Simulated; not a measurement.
# Cd2Te2, r2SCAN: a self-consistent calculation at fixed positions

Program: an electronic-structure code (development build), plane waves with its own PAW datasets. The cell is a known structure type with other elements put in, at an estimated volume. It was generated, and needn't be a real material.

## Input

Lengths are in Å, energies in eV and positions fractional. Keys for the starting density, mixing and convergence are left out.

```yaml
crystal:
  lattice:
    - [2.279966, 3.949014, 0.0]
    - [-2.279966, 3.949014, 0.0]
    - [0.0, 0.0, 7.43548]
  atoms:
    - { symbol: Cd, position: [0.33333, 0.33334, 0.0] }
    - { symbol: Cd, position: [0.66666, 0.66667, 0.5] }
    - { symbol: Te, position: [0.33333, 0.33334, 0.37679] }
    - { symbol: Te, position: [0.66666, 0.66667, 0.87679] }
kpoints:
  mp_grid: { grid: [5, 5, 3], shift: [0.0, 0.0, 0.0] }
magnetization:
  spin_polarized: false
scf:
  occupations: { method: fermi_dirac }
  lower_state_search: "off"
hamiltonian:
  pseudopotentials: { kind: paw }
  xc: r2scan
basis:
  ecutwfc: 500
```

## Result

- Free energy: -30528.2011 eV per cell, -7632.0503 eV per atom (its zero depends on the PAW datasets)
- Energy extrapolated to zero smearing: -30528.2010 eV per cell
- Valence electrons: 72
- k-points at the start of the run: 10
- Spin: not polarised

Electrons near each atom are the smooth valence density's integral over a sphere (radii in Å: Cd 1.40, Te 1.40). The spheres may overlap, only waves up to 11 Å⁻¹ are summed, and the values aren't ionic charges.

| Atom | Electrons |
|---|---|
| Cd 1 | 18.74 |
| Cd 2 | 18.74 |
| Te 3 | 14.22 |
| Te 4 | 14.22 |

Long-wave Fourier components of the smooth valence density, as its integral over the cell times exp(-iG·r), in electrons:

| h k l | d, Å | Re | Im |
|---|---|---|---|
| 0 1 0 | 3.949 | -27.1 | 0.00 |
| 1 1 0 | 3.949 | -27.1 | 0.00 |
| 1 0 0 | 3.949 | -27.1 | 0.00 |
| 0 0 2 | 3.718 | 30.9 | 22.2 |
| 0 1 1 | 3.488 | -12.9 | -12.3 |
| 0 1 -1 | 3.488 | 12.9 | -12.3 |
| 1 1 1 | 3.488 | 12.9 | 12.3 |
| 1 1 -1 | 3.488 | -12.9 | 12.3 |
| 1 0 1 | 3.488 | -12.9 | -12.3 |
| 1 0 -1 | 3.488 | 12.9 | -12.3 |
| 0 1 2 | 2.707 | -12.7 | -8.51 |
| 0 1 -2 | 2.707 | -12.7 | 8.51 |
| 1 0 2 | 2.707 | -12.7 | -8.51 |
| 1 0 -2 | 2.707 | -12.7 | 8.51 |

This state isn't known to be the ground state.
